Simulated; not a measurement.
# U2P2, PBE: a self-consistent calculation at fixed positions

Program: an electronic-structure code (development build), plane waves with its own PAW datasets. The cell matches entry 9008759 of the Crystallography Open Database, at 1.013 times its volume per atom.

## Input

Lengths are in Å, energies in eV and positions fractional. Keys for the starting density, mixing and convergence are left out.

```yaml
crystal:
  lattice:
    - [0.0, 2.80635831, 2.80635831]
    - [2.80635831, 0.0, 2.80635831]
    - [5.61271662, 5.61271662, 0.0]
  atoms:
    - { symbol: U, position: [0.0, 0.0, 0.0] }
    - { symbol: U, position: [0.0, 0.0, 0.5] }
    - { symbol: P, position: [0.5, 0.5, 0.25] }
    - { symbol: P, position: [0.5, 0.5, 0.75] }
kpoints:
  mp_grid: { grid: [6, 6, 3], shift: [0.0, 0.0, 0.0] }
magnetization:
  spin_polarized: true
scf:
  occupations: { method: fermi_dirac, width: 0.0368 }
hamiltonian:
  pseudopotentials: { kind: paw }
  xc: pbe
basis:
  ecutwfc: 420
```

## Result

- Free energy: -29696.3965 eV per cell, -7424.0991 eV per atom (its zero depends on the PAW datasets)
- Energy extrapolated to zero smearing: -29696.3781 eV per cell
- Valence electrons: 38
- k-points at the start of the run: 56 (the crystal's symmetry wasn't imposed)
- Spin: collinear
- Total spin moment of the cell: about 4.2 μB

Electrons near each atom are the smooth valence density's integral over a sphere (radii in Å: U 1.40, P 1.39). The spheres may overlap, only waves up to 11 Å⁻¹ are summed, and the values aren't ionic charges. The spin moments are the program's own, from other spheres that don't overlap.

| Atom | Electrons | Spin moment, μB |
|---|---|---|
| U 1 | 10.89 | 1.76 |
| U 2 | 10.89 | 1.76 |
| P 3 | 4.83 | -0.06 |
| P 4 | 4.83 | -0.06 |

Long-wave Fourier components of the smooth valence density, as the integral over the cell of the density times exp(-iG·r), in electrons:

| h k l | d, Å | Re | Im |
|---|---|---|---|
| 0 0 2 | 3.240 | 7.98 | 0.00 |
| 0 1 0 | 3.240 | 7.98 | 0.00 |
| 1 0 0 | 3.240 | 7.98 | 0.00 |
| 1 1 2 | 3.240 | 7.98 | 0.00 |
| 0 1 2 | 2.806 | 12.7 | 0.00 |
| 1 0 2 | 2.806 | 12.7 | 0.00 |
| 1 1 0 | 2.806 | 12.7 | 0.00 |
| 0 1 -2 | 1.984 | 4.52 | 0.00 |
| 1 0 -2 | 1.984 | 4.52 | 0.00 |
| 1 1 4 | 1.984 | 4.52 | 0.00 |
| 1 -1 0 | 1.984 | 4.52 | 0.00 |
| 1 2 2 | 1.984 | 4.52 | 0.00 |
| 2 1 2 | 1.984 | 4.52 | 0.00 |
| 0 1 4 | 1.692 | 2.06 | 0.00 |

This state isn't known to be the ground state. An open f shell has many self-consistent states, and a run often ends in a higher one.
